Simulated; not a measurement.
# HfLi2F6, revPBE: a self-consistent calculation at fixed positions

Program: an electronic-structure code (development build), plane waves with its own PAW datasets. The cell is strained, with displaced atoms. It was generated, and needn't be a real material.

## Input

Lengths are in Å, energies in eV and positions fractional. Keys for the starting density, mixing and convergence are left out.

```yaml
crystal:
  lattice:
    - [2.464996, 4.282647, -0.030152]
    - [-2.542391, 4.327331, -0.033783]
    - [0.00339, -0.034465, 4.606199]
  atoms:
    - { symbol: Hf, position: [0.028445, 0.010202, 0.995018] }
    - { symbol: Li, position: [0.335996, 0.354096, 0.441314] }
    - { symbol: Li, position: [0.741349, 0.626655, 0.478011] }
    - { symbol: F, position: [0.060759, 0.330158, 0.23095] }
    - { symbol: F, position: [0.684594, 0.952987, 0.233282] }
    - { symbol: F, position: [0.283714, 0.674872, 0.269406] }
    - { symbol: F, position: [0.683334, 0.350744, 0.733166] }
    - { symbol: F, position: [0.368258, 0.011629, 0.771715] }
    - { symbol: F, position: [0.976805, 0.638861, 0.729791] }
kpoints:
  mp_grid: { grid: [4, 4, 4], shift: [0.0, 0.5, 0.0] }
magnetization:
  spin_polarized: false
scf:
  occupations: { method: fermi_dirac }
  lower_state_search: "off"
hamiltonian:
  pseudopotentials: { kind: paw }
  xc: revpbe
basis:
  ecutwfc: 420
```

## Result

- Free energy: -21012.2532 eV per cell, -2334.6948 eV per atom (its zero depends on the PAW datasets)
- Energy extrapolated to zero smearing: -21012.2532 eV per cell
- Valence electrons: 74
- k-points at the start of the run: 32
- Spin: not polarised

Electrons near each atom are the smooth valence density's integral over a sphere (radii in Å: Hf 1.40, Li 1.40, F 0.96). The spheres may overlap, only waves up to 11 Å⁻¹ are summed, and the values aren't ionic charges.

| Atom | Electrons |
|---|---|
| Hf 1 | 24.13 |
| Li 2 | 4.51 |
| Li 3 | 4.50 |
| F 4 | 6.80 |
| F 5 | 6.74 |
| F 6 | 6.80 |
| F 7 | 6.74 |
| F 8 | 6.75 |
| F 9 | 6.76 |

Long-wave Fourier components of the smooth valence density, as its integral over the cell times exp(-iG·r), in electrons:

| h k l | d, Å | Re | Im |
|---|---|---|---|
| 0 0 1 | 4.606 | 16.8 | -0.39 |
| 0 1 0 | 4.362 | 16.3 | -0.21 |
| 1 1 0 | 4.304 | 11.5 | -3.47 |
| 1 0 0 | 4.295 | 20.4 | -3.99 |
| 0 1 -1 | 3.181 | 20.3 | -1.86 |
| 1 1 -1 | 3.168 | 12.9 | -6.36 |
| 0 1 1 | 3.154 | 24.4 | -2.65 |
| 1 0 -1 | 3.151 | 22.5 | -2.43 |
| 1 0 1 | 3.131 | 13.5 | -5.13 |
| 1 1 1 | 3.122 | 21.0 | -4.81 |
| 1 2 0 | 2.509 | 1.83 | -5.17 |
| 1 -1 0 | 2.503 | 5.05 | -2.12 |
| 2 1 0 | 2.470 | 4.95 | -5.93 |
| 0 0 2 | 2.303 | -9.93 | 0.60 |

This state isn't known to be the ground state.
